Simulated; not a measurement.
# NiPtF6, r2SCAN: a self-consistent calculation at fixed positions

Program: an electronic-structure code (development build), plane waves with its own PAW datasets. The cell is a known structure type with other elements put in, at an estimated volume. It was generated, and needn't be a real material.

## Input

Lengths are in Å, energies in eV and positions fractional. Keys for the starting density, mixing and convergence are left out.

```yaml
crystal:
  lattice:
    - [5.0406107, 0.0, 0.0]
    - [-2.52030586, 4.36530065, 0.0]
    - [0.0, -2.91019773, 4.77447322]
  atoms:
    - { symbol: Ni, position: [0.0, 0.0, 0.0] }
    - { symbol: Pt, position: [0.5, 0.0, 0.5] }
    - { symbol: F, position: [0.2743, 0.1651, 0.7361] }
    - { symbol: F, position: [0.571, 0.8453, 0.7361] }
    - { symbol: F, position: [0.8908, 0.4618, 0.7361] }
    - { symbol: F, position: [0.7257, 0.8349, 0.2639] }
    - { symbol: F, position: [0.429, 0.1547, 0.2639] }
    - { symbol: F, position: [0.1092, 0.5382, 0.2639] }
kpoints:
  mp_grid: { grid: [4, 5, 4], shift: [0.5, 0.0, 0.0] }
magnetization:
  spin_polarized: false
scf:
  occupations: { method: methfessel_paxton, width: 0.0802 }
  lower_state_search: "off"
hamiltonian:
  pseudopotentials: { kind: paw }
  xc: r2scan
basis:
  ecutwfc: 500
```

## Result

- Free energy: -23235.0048 eV per cell, -2904.3756 eV per atom (its zero depends on the PAW datasets)
- Energy extrapolated to zero smearing: -23234.9959 eV per cell
- Valence electrons: 78
- k-points at the start of the run: 40
- Spin: not polarised

Electrons near each atom are the smooth valence density's integral over a sphere (radii in Å: Ni 1.38, Pt 1.40, F 0.96). The spheres may overlap, only waves up to 11 Å⁻¹ are summed, and the values aren't ionic charges.

| Atom | Electrons |
|---|---|
| Ni 1 | 16.85 |
| Pt 2 | 17.71 |
| F 3 | 6.72 |
| F 4 | 6.72 |
| F 5 | 6.72 |
| F 6 | 6.72 |
| F 7 | 6.72 |
| F 8 | 6.72 |

Long-wave Fourier components of the smooth valence density, as its integral over the cell times exp(-iG·r), in electrons:

| h k l | d, Å | Re | Im |
|---|---|---|---|
| 0 0 1 | 4.774 | -1.84 | 0.00 |
| 1 0 0 | 4.176 | -1.62 | 0.00 |
| 0 1 -1 | 4.176 | -1.62 | 0.00 |
| 1 -1 0 | 4.176 | -1.62 | 0.00 |
| 1 0 -1 | 3.727 | 28.1 | 0.00 |
| 0 1 0 | 3.727 | 28.1 | 0.00 |
| 1 -1 1 | 3.727 | 28.1 | 0.00 |
| 0 1 -2 | 2.769 | 22.1 | 0.00 |
| 1 0 1 | 2.769 | 22.1 | 0.00 |
| 1 -1 -1 | 2.769 | 22.1 | 0.00 |
| 1 1 -1 | 2.520 | 6.99 | 0.00 |
| 2 -1 0 | 2.520 | 6.99 | 0.00 |
| 1 -2 1 | 2.520 | 6.99 | 0.00 |
| 0 1 1 | 2.395 | 6.10 | 0.00 |

This state isn't known to be the ground state.
